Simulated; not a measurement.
# Be4Co4, BLYP: a self-consistent calculation at fixed positions

Program: an electronic-structure code (development build), plane waves with its own PAW datasets. The cell is strained, with displaced atoms. It was generated, and needn't be a real material.

## Input

Lengths are in Å, energies in eV and positions fractional. Keys for the starting density, mixing and convergence are left out.

```yaml
crystal:
  lattice:
    - [5.153506, 2.770646, -0.099772]
    - [0.017714, 5.505864, -0.163084]
    - [-0.009115, -0.081542, 2.596499]
  atoms:
    - { symbol: Be, position: [0.994479, 0.995665, 0.998515] }
    - { symbol: Be, position: [0.997376, 0.501102, 0.002469] }
    - { symbol: Be, position: [0.494611, 0.254548, 0.996153] }
    - { symbol: Be, position: [0.496964, 0.747015, 0.993681] }
    - { symbol: Co, position: [0.246918, 0.132664, 0.506958] }
    - { symbol: Co, position: [0.251454, 0.628245, 0.491021] }
    - { symbol: Co, position: [0.754854, 0.365872, 0.485834] }
    - { symbol: Co, position: [0.755218, 0.87386, 0.516027] }
kpoints:
  mp_grid: { grid: [4, 4, 7], shift: [0.5, 0.0, 0.0] }
magnetization:
  spin_polarized: false
scf:
  occupations: { method: fermi_dirac, width: 0.0308 }
  lower_state_search: "off"
hamiltonian:
  pseudopotentials: { kind: paw }
  xc: blyp
basis:
  ecutwfc: 420
```

## Result

- Free energy: -20910.6716 eV per cell, -2613.8340 eV per atom (its zero depends on the PAW datasets)
- Energy extrapolated to zero smearing: -20910.6546 eV per cell
- Valence electrons: 76
- k-points at the start of the run: 56
- Spin: not polarised

Electrons near each atom are the smooth valence density's integral over a sphere (radii in Å: Be 1.31, Co 1.39). The spheres may overlap, only waves up to 11 Å⁻¹ are summed, and the values aren't ionic charges.

| Atom | Electrons |
|---|---|
| Be 1 | 2.52 |
| Be 2 | 2.46 |
| Be 3 | 2.46 |
| Be 4 | 2.39 |
| Co 5 | 17.09 |
| Co 6 | 17.14 |
| Co 7 | 17.11 |
| Co 8 | 17.11 |

Long-wave Fourier components of the smooth valence density, as its integral over the cell times exp(-iG·r), in electrons:

| h k l | d, Å | Re | Im |
|---|---|---|---|
| 1 0 0 | 5.144 | 1.13 | -0.01 |
| 1 1 0 | 4.862 | 0.61 | 0.63 |
| 0 1 0 | 4.836 | 0.18 | -0.76 |
| 2 1 0 | 2.918 | -0.75 | 0.29 |
| 1 -1 0 | 2.902 | 0.13 | 0.96 |
| 1 2 0 | 2.749 | -46.2 | 0.82 |
| 0 0 1 | 2.593 | -44.8 | 0.02 |
| 2 0 0 | 2.572 | -44.6 | 1.35 |
| 2 2 0 | 2.431 | 1.34 | 0.01 |
| 0 2 0 | 2.418 | -2.96 | 0.01 |
| 1 1 -1 | 2.344 | 0.31 | 1.88 |
| 0 1 -1 | 2.335 | 0.53 | -1.57 |
| 1 0 -1 | 2.322 | -0.53 | 0.08 |
| 1 0 1 | 2.309 | -1.04 | 0.08 |

This state isn't known to be the ground state.
